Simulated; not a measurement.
# Pt3Ni3F18, PBE: a self-consistent calculation at fixed positions

Program: an electronic-structure code (development build), plane waves with its own PAW datasets. The cell is a slab in vacuum. It was generated, and needn't be a real material.

## Input

Lengths are in Å, energies in eV and positions fractional. Keys for the starting density, mixing and convergence are left out.

```yaml
crystal:
  lattice:
    - [4.960431, 0.0, 0.0]
    - [-2.654415, 4.848342, 0.0]
    - [0.0, 0.0, 20.297458]
  atoms:
    - { symbol: Pt, position: [0.321309, 0.741742, 0.162745] }
    - { symbol: Pt, position: [0.706804, 0.422755, 0.35672] }
    - { symbol: Pt, position: [0.083186, 0.095648, 0.555193] }
    - { symbol: Ni, position: [0.621534, 0.393445, 0.064279] }
    - { symbol: Ni, position: [0.010221, 0.07469, 0.2592] }
    - { symbol: Ni, position: [0.389114, 0.76236, 0.45718] }
    - { symbol: F, position: [0.657225, 0.732556, 0.011497] }
    - { symbol: F, position: [0.053721, 0.421975, 0.208011] }
    - { symbol: F, position: [0.424781, 0.096258, 0.40471] }
    - { symbol: F, position: [0.498698, 0.524193, 0.137796] }
    - { symbol: F, position: [0.885577, 0.203273, 0.334158] }
    - { symbol: F, position: [0.2686, 0.885248, 0.53106] }
    - { symbol: F, position: [0.048141, 0.601077, 0.091265] }
    - { symbol: F, position: [0.443204, 0.285422, 0.287063] }
    - { symbol: F, position: [0.819545, 0.961164, 0.48514] }
    - { symbol: F, position: [0.584883, 0.063492, 0.115676] }
    - { symbol: F, position: [0.970345, 0.741803, 0.311376] }
    - { symbol: F, position: [0.348171, 0.416167, 0.510887] }
    - { symbol: F, position: [0.129754, 0.952595, 0.186838] }
    - { symbol: F, position: [0.505259, 0.626203, 0.3829] }
    - { symbol: F, position: [0.896794, 0.308122, 0.580616] }
    - { symbol: F, position: [0.195803, 0.190562, 0.034498] }
    - { symbol: F, position: [0.580808, 0.871517, 0.232962] }
    - { symbol: F, position: [0.97309, 0.55636, 0.430754] }
kpoints:
  mp_grid: { grid: [4, 4, 1], shift: [0.5, 0.5, 0.0] }
magnetization:
  spin_polarized: false
scf:
  occupations: { method: fermi_dirac }
  lower_state_search: "off"
hamiltonian:
  pseudopotentials: { kind: paw }
  xc: pbe
basis:
  ecutwfc: 420
```

## Result

- Free energy: -69615.0825 eV per cell, -2900.6284 eV per atom (its zero depends on the PAW datasets)
- Energy extrapolated to zero smearing: -69614.7595 eV per cell
- Valence electrons: 234
- k-points at the start of the run: 8
- Spin: not polarised

Electrons near each atom are the smooth valence density's integral over a sphere (radii in Å: Pt 1.40, Ni 1.38, F 0.96). The spheres may overlap, only waves up to 11 Å⁻¹ are summed, and the values aren't ionic charges.

| Atom | Electrons |
|---|---|
| Pt 1 | 18.27 |
| Pt 2 | 18.16 |
| Pt 3 | 17.69 |
| Ni 4 | 17.54 |
| Ni 5 | 18.00 |
| Ni 6 | 18.02 |
| F 7 | 6.50 |
| F 8 | 6.76 |
| F 9 | 6.73 |
| F 10 | 6.78 |
| F 11 | 6.78 |
| F 12 | 6.80 |
| F 13 | 6.76 |
| F 14 | 6.81 |
| F 15 | 6.77 |
| F 16 | 6.74 |
| F 17 | 6.77 |
| F 18 | 6.74 |
| F 19 | 6.79 |
| F 20 | 6.77 |
| F 21 | 6.70 |
| F 22 | 6.54 |
| F 23 | 6.82 |
| F 24 | 6.78 |

Long-wave Fourier components of the smooth valence density, as its integral over the cell times exp(-iG·r), in electrons:

| h k l | d, Å | Re | Im |
|---|---|---|---|
| 0 0 1 | 20.297 | -37.4 | -114 |
| 0 0 2 | 10.149 | 26.1 | -20.2 |
| 0 0 3 | 6.766 | -22.0 | -13.7 |
| 0 0 4 | 5.074 | 8.75 | -25.6 |
| 0 1 0 | 4.848 | 0.42 | -1.81 |
| 0 1 1 | 4.716 | -11.6 | 5.98 |
| 0 1 -1 | 4.716 | -22.7 | -4.05 |
| 1 -1 0 | 4.480 | 4.64 | 0.23 |
| 0 1 2 | 4.375 | -12.5 | -1.92 |
| 0 1 -2 | 4.375 | -6.85 | 12.1 |
| 1 -1 1 | 4.374 | -0.34 | -9.09 |
| 1 -1 -1 | 4.374 | 8.79 | -18.0 |
| 1 0 0 | 4.351 | -4.73 | -9.62 |
| 1 0 1 | 4.254 | -14.3 | 17.8 |

This state isn't known to be the ground state.
